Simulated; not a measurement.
# O8H8P, PBE: a self-consistent calculation at fixed positions

Program: an electronic-structure code (development build), plane waves with its own PAW datasets. The cell is a crystal's, with a point defect. It was generated, and needn't be a real material.

## Input

Lengths are in Å, energies in eV and positions fractional. Keys for the starting density, mixing and convergence are left out.

```yaml
crystal:
  lattice:
    - [4.312922, -0.063686, 0.088822]
    - [-0.063686, 4.379618, 0.049534]
    - [0.175019, 0.097605, 8.794092]
  atoms:
    - { symbol: O, position: [0.072235, 0.160052, 0.225349] }
    - { symbol: O, position: [0.338904, 0.570304, 0.472867] }
    - { symbol: O, position: [0.903607, 0.83114, 0.723732] }
    - { symbol: O, position: [0.660869, 0.418282, 0.970857] }
    - { symbol: O, position: [0.57597, 0.334492, 0.533347] }
    - { symbol: O, position: [0.824737, 0.938659, 0.273321] }
    - { symbol: O, position: [0.434176, 0.672405, 0.0219] }
    - { symbol: O, position: [0.168914, 0.080823, 0.775634] }
    - { symbol: H, position: [0.953294, 0.287555, 0.132534] }
    - { symbol: H, position: [0.214042, 0.457598, 0.37391] }
    - { symbol: H, position: [0.054907, 0.719992, 0.634658] }
    - { symbol: H, position: [0.790069, 0.552235, 0.883436] }
    - { symbol: H, position: [0.451781, 0.221702, 0.620747] }
    - { symbol: H, position: [0.727399, 0.039434, 0.372453] }
    - { symbol: H, position: [0.559936, 0.784589, 0.113746] }
    - { symbol: H, position: [0.287609, 0.960697, 0.868105] }
    - { symbol: P, position: [0.090323, 0.123542, 0.487671] }
kpoints:
  mp_grid: { grid: [4, 4, 2], shift: [0.0, 0.5, 0.0] }
magnetization:
  spin_polarized: false
scf:
  occupations: { method: fermi_dirac }
  lower_state_search: "off"
hamiltonian:
  pseudopotentials: { kind: paw }
  xc: pbe
basis:
  ecutwfc: 420
```

## Result

- Free energy: -5402.0030 eV per cell, -317.7649 eV per atom (its zero depends on the PAW datasets)
- Energy extrapolated to zero smearing: -5401.9122 eV per cell
- Valence electrons: 61
- k-points at the start of the run: 16
- Spin: not polarised

Electrons near each atom are the smooth valence density's integral over a sphere (radii in Å: O 0.95, H 0.66, P 1.39). The spheres may overlap, only waves up to 11 Å⁻¹ are summed, and the values aren't ionic charges.

| Atom | Electrons |
|---|---|
| O 1 | 5.70 |
| O 2 | 5.61 |
| O 3 | 5.54 |
| O 4 | 5.61 |
| O 5 | 5.70 |
| O 6 | 5.74 |
| O 7 | 5.60 |
| O 8 | 5.56 |
| H 9 | 0.71 |
| H 10 | 0.74 |
| H 11 | 0.74 |
| H 12 | 0.80 |
| H 13 | 0.93 |
| H 14 | 0.86 |
| H 15 | 0.76 |
| H 16 | 0.75 |
| P 17 | 4.23 |

Long-wave Fourier components of the smooth valence density, as its integral over the cell times exp(-iG·r), in electrons:

| h k l | d, Å | Re | Im |
|---|---|---|---|
| 0 0 1 | 8.787 | -4.22 | 0.21 |
| 0 0 2 | 4.393 | 2.73 | 0.46 |
| 0 1 0 | 4.377 | 2.50 | -2.70 |
| 1 0 0 | 4.309 | 1.43 | -0.52 |
| 0 1 1 | 3.955 | -4.08 | 3.63 |
| 1 0 1 | 3.933 | -0.43 | 3.15 |
| 0 1 -1 | 3.882 | 0.95 | 5.13 |
| 1 0 -1 | 3.808 | -4.15 | 4.53 |
| 1 0 2 | 3.141 | -21.0 | -1.14 |
| 0 1 2 | 3.138 | -22.0 | -0.91 |
| 1 -1 0 | 3.118 | 16.8 | 1.25 |
| 0 1 -2 | 3.065 | -22.0 | -0.79 |
| 1 1 0 | 3.026 | 14.3 | -1.77 |
| 1 0 -2 | 3.015 | -22.1 | -1.55 |

This state isn't known to be the ground state.
